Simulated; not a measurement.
# NdTlO2, PBE with spin-orbit coupling: a self-consistent calculation at fixed positions

Program: an electronic-structure code (development build), plane waves with its own PAW datasets. The cell is a known structure type with other elements put in, then strained and with its atoms displaced. It was generated, and needn't be a real material.

## Input

Lengths are in Å, energies in eV and positions fractional. Keys for the starting density, mixing and convergence are left out.

```yaml
crystal:
  lattice:
    - [1.739296, 2.912143, -0.109556]
    - [-1.717162, 2.899364, -0.050058]
    - [-0.114119, -2.102495, 6.095768]
  atoms:
    - { symbol: Nd, position: [0.538168, 0.48951, 0.494474], spin: 3, spin_axis: [0.69337, -0.66596, 0.2752] }
    - { symbol: Tl, position: [0.020036, 0.985286, 0.020022] }
    - { symbol: O, position: [0.23468, 0.188613, 0.679919] }
    - { symbol: O, position: [0.780953, 0.783586, 0.347455] }
kpoints:
  mp_grid: { grid: [6, 6, 3], shift: [0.5, 0.5, 0.5] }
magnetization:
  noncollinear: true
  spin_orbit: true
scf:
  occupations: { method: fermi_dirac }
hamiltonian:
  pseudopotentials: { kind: paw_fr }
  xc: pbe
basis:
  ecutwfc: 420
```

## Result

- Free energy: -19955.5140 eV per cell, -4988.8785 eV per atom (its zero depends on the PAW datasets)
- Energy extrapolated to zero smearing: -19955.4487 eV per cell
- Valence electrons: 39
- k-points at the start of the run: 108
- Spin: spinor wavefunctions
- Total spin moment of the cell: about (2.3, 0.4, -1.3) μB

Electrons near each atom are the smooth valence density's integral over a sphere (radii in Å: Nd 1.40, Tl 1.40, O 0.95). The spheres may overlap, only waves up to 11 Å⁻¹ are summed, and the values aren't ionic charges. The spin moments are the program's own, under a smooth weight round each atom that overlaps its neighbours', so an atom can show some of a neighbour's spin and they needn't add up to the total.

| Atom | Electrons | Spin moment (x, y, z), μB |
|---|---|---|
| Nd 1 | 12.11 | 2.14, 0.39, -1.20 |
| Tl 2 | 11.27 | 0.01, 0.00, -0.01 |
| O 3 | 5.69 | 0.04, 0.01, -0.02 |
| O 4 | 5.79 | 0.09, 0.02, -0.05 |

Long-wave Fourier components of the smooth valence density, as its integral over the cell times exp(-iG·r), in electrons:

| h k l | d, Å | Re | Im |
|---|---|---|---|
| 0 0 1 | 6.033 | -6.15 | -1.25 |
| 0 0 2 | 3.017 | 9.03 | -0.51 |
| 0 1 0 | 2.923 | 2.93 | 0.42 |
| 1 0 0 | 2.910 | 1.77 | 0.59 |
| 1 1 -1 | 2.891 | 1.17 | 2.01 |
| 1 0 -1 | 2.877 | 4.44 | -2.00 |
| 0 1 -1 | 2.813 | 3.99 | 0.11 |
| 1 1 0 | 2.721 | 4.22 | -1.49 |
| 1 1 -2 | 2.506 | 16.7 | 1.34 |
| 0 1 1 | 2.480 | 15.7 | 0.32 |
| 1 0 1 | 2.423 | 15.8 | -3.10 |
| 1 0 -2 | 2.367 | 6.55 | 2.77 |
| 0 1 -2 | 2.290 | 5.03 | 2.92 |
| 1 1 1 | 2.206 | 6.24 | -0.44 |

A later search on this cell and these settings reached a state 4.4 meV per atom lower, so the state above isn't the ground state. An open f shell has many self-consistent states, and a run often ends in a higher one.
